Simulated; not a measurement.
# Rh6Ta2LuSi2, PBE: a self-consistent calculation at fixed positions

Program: an electronic-structure code (development build), plane waves with its own PAW datasets. The cell is a stack of two films. It was generated, and needn't be a real material.

## Input

Lengths are in Å, energies in eV and positions fractional. Keys for the starting density, mixing and convergence are left out.

```yaml
crystal:
  lattice:
    - [3.704842, -0.03157, -0.003398]
    - [-0.032814, 3.867197, 0.085875]
    - [-0.01023, 0.248735, 11.769632]
  atoms:
    - { symbol: Rh, position: [0.068399, 0.856385, 0.08381] }
    - { symbol: Rh, position: [0.077886, 0.858566, 0.417293] }
    - { symbol: Rh, position: [0.582168, 0.344498, 0.086999] }
    - { symbol: Rh, position: [0.562249, 0.355019, 0.41997] }
    - { symbol: Rh, position: [0.566795, 0.856745, 0.247665] }
    - { symbol: Rh, position: [0.561828, 0.842692, 0.584205] }
    - { symbol: Ta, position: [0.078391, 0.348288, 0.24602] }
    - { symbol: Ta, position: [0.072653, 0.342223, 0.587893] }
    - { symbol: Lu, position: [0.355401, 0.332359, 0.829094] }
    - { symbol: Si, position: [0.860198, 0.828734, 0.731756] }
    - { symbol: Si, position: [0.865334, 0.81682, 0.925871] }
kpoints:
  mp_grid: { grid: [5, 5, 2], shift: [0.5, 0.0, 0.0] }
magnetization:
  spin_polarized: false
scf:
  occupations: { method: fermi_dirac }
  lower_state_search: "off"
hamiltonian:
  pseudopotentials: { kind: paw }
  xc: pbe
basis:
  ecutwfc: 420
```

## Result

- Free energy: -74289.5513 eV per cell, -6753.5956 eV per atom (its zero depends on the PAW datasets)
- Energy extrapolated to zero smearing: -74289.4448 eV per cell
- Valence electrons: 161
- k-points at the start of the run: 26
- Spin: not polarised

Electrons near each atom are the smooth valence density's integral over a sphere (radii in Å: Rh 1.40, Ta 1.40, Lu 1.40, Si 1.40). The spheres may overlap, only waves up to 11 Å⁻¹ are summed, and the values aren't ionic charges.

| Atom | Electrons |
|---|---|
| Rh 1 | 16.78 |
| Rh 2 | 16.56 |
| Rh 3 | 16.45 |
| Rh 4 | 16.57 |
| Rh 5 | 16.63 |
| Rh 6 | 16.85 |
| Ta 7 | 11.42 |
| Ta 8 | 11.33 |
| Lu 9 | 23.01 |
| Si 10 | 4.25 |
| Si 11 | 4.16 |

Long-wave Fourier components of the smooth valence density, as its integral over the cell times exp(-iG·r), in electrons:

| h k l | d, Å | Re | Im |
|---|---|---|---|
| 0 0 1 | 11.761 | -10.1 | -20.3 |
| 0 0 2 | 5.881 | 3.17 | -3.98 |
| 0 0 3 | 3.920 | -20.8 | -10.3 |
| 0 1 0 | 3.864 | -1.51 | -7.52 |
| 0 1 1 | 3.719 | 7.89 | -19.6 |
| 1 0 0 | 3.704 | -17.9 | -10.2 |
| 0 1 -1 | 3.625 | -18.8 | -0.47 |
| 1 0 -1 | 3.535 | -11.7 | 0.82 |
| 1 0 1 | 3.532 | 12.1 | -11.9 |
| 0 1 2 | 3.296 | 18.1 | -2.57 |
| 0 1 -2 | 3.167 | -11.2 | 15.8 |
| 1 0 -2 | 3.136 | -6.37 | 12.0 |
| 1 0 2 | 3.133 | 21.4 | 0.91 |
| 0 0 4 | 2.940 | -19.7 | -25.8 |

This state isn't known to be the ground state.
